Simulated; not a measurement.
# YZn6Sn6, a composed functional: a self-consistent calculation at fixed positions

Program: an electronic-structure code (development build), plane waves with its own PAW datasets. The cell is a known structure type with other elements put in, then strained and with its atoms displaced. It was generated, and needn't be a real material.

## Input

Lengths are in Å, energies in eV and positions fractional. Keys for the starting density, mixing and convergence are left out.

```yaml
crystal:
  lattice:
    - [2.814569, 4.877319, -0.018353]
    - [-2.883375, 4.917045, -0.032479]
    - [0.023341, -0.048491, 9.235373]
  atoms:
    - { symbol: "Y", position: [0.002456, 0.021364, 0.487895] }
    - { symbol: Zn, position: [0.507483, 0.514051, 0.262376] }
    - { symbol: Zn, position: [0.523758, 0.005271, 0.242631] }
    - { symbol: Zn, position: [0.000425, 0.504491, 0.247592] }
    - { symbol: Zn, position: [0.033029, 0.496722, 0.74405] }
    - { symbol: Zn, position: [0.46975, 0.002308, 0.754915] }
    - { symbol: Zn, position: [0.485882, 0.476062, 0.740271] }
    - { symbol: Sn, position: [0.001821, 0.045676, 0.148665] }
    - { symbol: Sn, position: [0.963208, 0.061266, 0.826602] }
    - { symbol: Sn, position: [0.661892, 0.650902, 0.987171] }
    - { symbol: Sn, position: [0.296467, 0.352764, 0.993402] }
    - { symbol: Sn, position: [0.685615, 0.667405, 0.48921] }
    - { symbol: Sn, position: [0.327843, 0.339955, 0.50005] }
kpoints:
  mp_grid: { grid: [4, 4, 2], shift: [0.5, 0.0, 0.5] }
magnetization:
  spin_polarized: false
scf:
  occupations: { method: fermi_dirac }
  lower_state_search: "off"
hamiltonian:
  pseudopotentials: { kind: paw }
  xc: { exchange: { rpw86: 0.5, pbe: 0.5 }, correlation: lyp }
basis:
  ecutwfc: 420
```

## Result

- Free energy: -60137.3142 eV per cell, -4625.9472 eV per atom (its zero depends on the PAW datasets)
- Energy extrapolated to zero smearing: -60137.2270 eV per cell
- Valence electrons: 167
- k-points at the start of the run: 16
- Spin: not polarised

Electrons near each atom are the smooth valence density's integral over a sphere (radii in Å: Y 1.40, Zn 1.40, Sn 1.40). The spheres may overlap, only waves up to 11 Å⁻¹ are summed, and the values aren't ionic charges.

| Atom | Electrons |
|---|---|
| Y 1 | 8.91 |
| Zn 2 | 11.31 |
| Zn 3 | 11.26 |
| Zn 4 | 11.36 |
| Zn 5 | 11.47 |
| Zn 6 | 11.35 |
| Zn 7 | 11.44 |
| Sn 8 | 12.32 |
| Sn 9 | 12.37 |
| Sn 10 | 12.31 |
| Sn 11 | 12.37 |
| Sn 12 | 12.45 |
| Sn 13 | 12.47 |

Long-wave Fourier components of the smooth valence density, as its integral over the cell times exp(-iG·r), in electrons:

| h k l | d, Å | Re | Im |
|---|---|---|---|
| 0 0 1 | 9.235 | 2.86 | 1.04 |
| 0 1 0 | 4.955 | -16.3 | -9.04 |
| 1 1 0 | 4.897 | -14.1 | -3.29 |
| 1 0 0 | 4.895 | -9.30 | -1.48 |
| 0 0 2 | 4.617 | -19.3 | 2.76 |
| 0 1 -1 | 4.383 | 0.05 | -2.33 |
| 0 1 1 | 4.349 | 8.01 | -3.01 |
| 1 1 -1 | 4.345 | 5.91 | -3.91 |
| 1 0 -1 | 4.327 | -0.22 | 0.11 |
| 1 0 1 | 4.323 | 9.45 | -0.63 |
| 1 1 1 | 4.308 | -0.01 | -3.09 |
| 0 1 -2 | 3.394 | -2.13 | 5.02 |
| 1 1 -2 | 3.377 | -3.68 | -2.26 |
| 0 1 2 | 3.362 | -5.08 | 0.94 |

This state isn't known to be the ground state.
